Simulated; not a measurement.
# Pb2Tl4Zr2S8, r2SCAN: a self-consistent calculation at fixed positions

Program: an electronic-structure code (development build), plane waves with its own PAW datasets. The cell is a slab in vacuum. It was generated, and needn't be a real material.

## Input

Lengths are in Å, energies in eV and positions fractional. Keys for the starting density, mixing and convergence are left out.

```yaml
crystal:
  lattice:
    - [8.807748, 0.0, 0.0]
    - [-3.953707, -7.247773, 0.0]
    - [0.0, 0.0, 14.231157]
  atoms:
    - { symbol: Pb, position: [0.250883, 0.742584, 0.381524] }
    - { symbol: Pb, position: [0.118675, 0.422991, 0.177009] }
    - { symbol: Tl, position: [0.787007, 0.785147, 0.416874] }
    - { symbol: Tl, position: [0.78427, 0.261723, 0.40209] }
    - { symbol: Tl, position: [0.601254, 0.413671, 0.163673] }
    - { symbol: Tl, position: [0.618012, 0.922514, 0.177541] }
    - { symbol: Zr, position: [0.273817, 0.229503, 0.409209] }
    - { symbol: Zr, position: [0.104624, 0.917664, 0.180997] }
    - { symbol: S, position: [0.243569, 0.226847, 0.033923] }
    - { symbol: S, position: [0.002868, 0.089035, 0.282831] }
    - { symbol: S, position: [0.832514, 0.816386, 0.06027] }
    - { symbol: S, position: [0.383978, 0.0782, 0.300993] }
    - { symbol: S, position: [0.404102, 0.536197, 0.28323] }
    - { symbol: S, position: [0.830823, 0.277729, 0.053951] }
    - { symbol: S, position: [0.968274, 0.610561, 0.273733] }
    - { symbol: S, position: [0.262496, 0.79162, 0.071152] }
kpoints:
  mp_grid: { grid: [3, 3, 1], shift: [0.0, 0.5, 0.0] }
magnetization:
  spin_polarized: false
scf:
  occupations: { method: fermi_dirac }
  lower_state_search: "off"
hamiltonian:
  pseudopotentials: { kind: paw }
  xc: r2scan
basis:
  ecutwfc: 500
```

## Result

- Free energy: -85314.9878 eV per cell, -5332.1867 eV per atom (its zero depends on the PAW datasets)
- Energy extrapolated to zero smearing: -85314.7358 eV per cell
- Valence electrons: 152
- k-points at the start of the run: 5
- Spin: not polarised

Electrons near each atom are the smooth valence density's integral over a sphere (radii in Å: Pb 1.40, Tl 1.40, Zr 1.40, S 1.32). The spheres may overlap, only waves up to 11 Å⁻¹ are summed, and the values aren't ionic charges.

| Atom | Electrons |
|---|---|
| Pb 1 | 11.93 |
| Pb 2 | 11.87 |
| Tl 3 | 11.13 |
| Tl 4 | 11.12 |
| Tl 5 | 11.11 |
| Tl 6 | 11.13 |
| Zr 7 | 9.83 |
| Zr 8 | 9.79 |
| S 9 | 4.96 |
| S 10 | 5.36 |
| S 11 | 5.04 |
| S 12 | 5.36 |
| S 13 | 5.20 |
| S 14 | 4.98 |
| S 15 | 5.32 |
| S 16 | 5.11 |

Long-wave Fourier components of the smooth valence density, as its integral over the cell times exp(-iG·r), in electrons:

| h k l | d, Å | Re | Im |
|---|---|---|---|
| 0 0 1 | 14.231 | -0.51 | -104 |
| 1 0 0 | 7.732 | 10.4 | -7.26 |
| 1 -1 0 | 7.318 | 1.33 | -1.17 |
| 0 1 0 | 7.248 | 4.16 | -0.34 |
| 0 0 2 | 7.116 | -14.4 | 1.52 |
| 1 0 1 | 6.794 | -6.61 | -5.98 |
| 1 0 -1 | 6.794 | 8.47 | 5.27 |
| 1 -1 1 | 6.508 | 0.34 | 3.04 |
| 1 -1 -1 | 6.508 | 0.73 | 0.17 |
| 0 1 1 | 6.458 | 0.07 | -3.49 |
| 0 1 -1 | 6.458 | -2.99 | -1.39 |
| 1 0 2 | 5.236 | 5.94 | 8.76 |
| 1 0 -2 | 5.236 | -2.85 | 6.94 |
| 1 -1 2 | 5.102 | 5.94 | -3.23 |

This state isn't known to be the ground state.
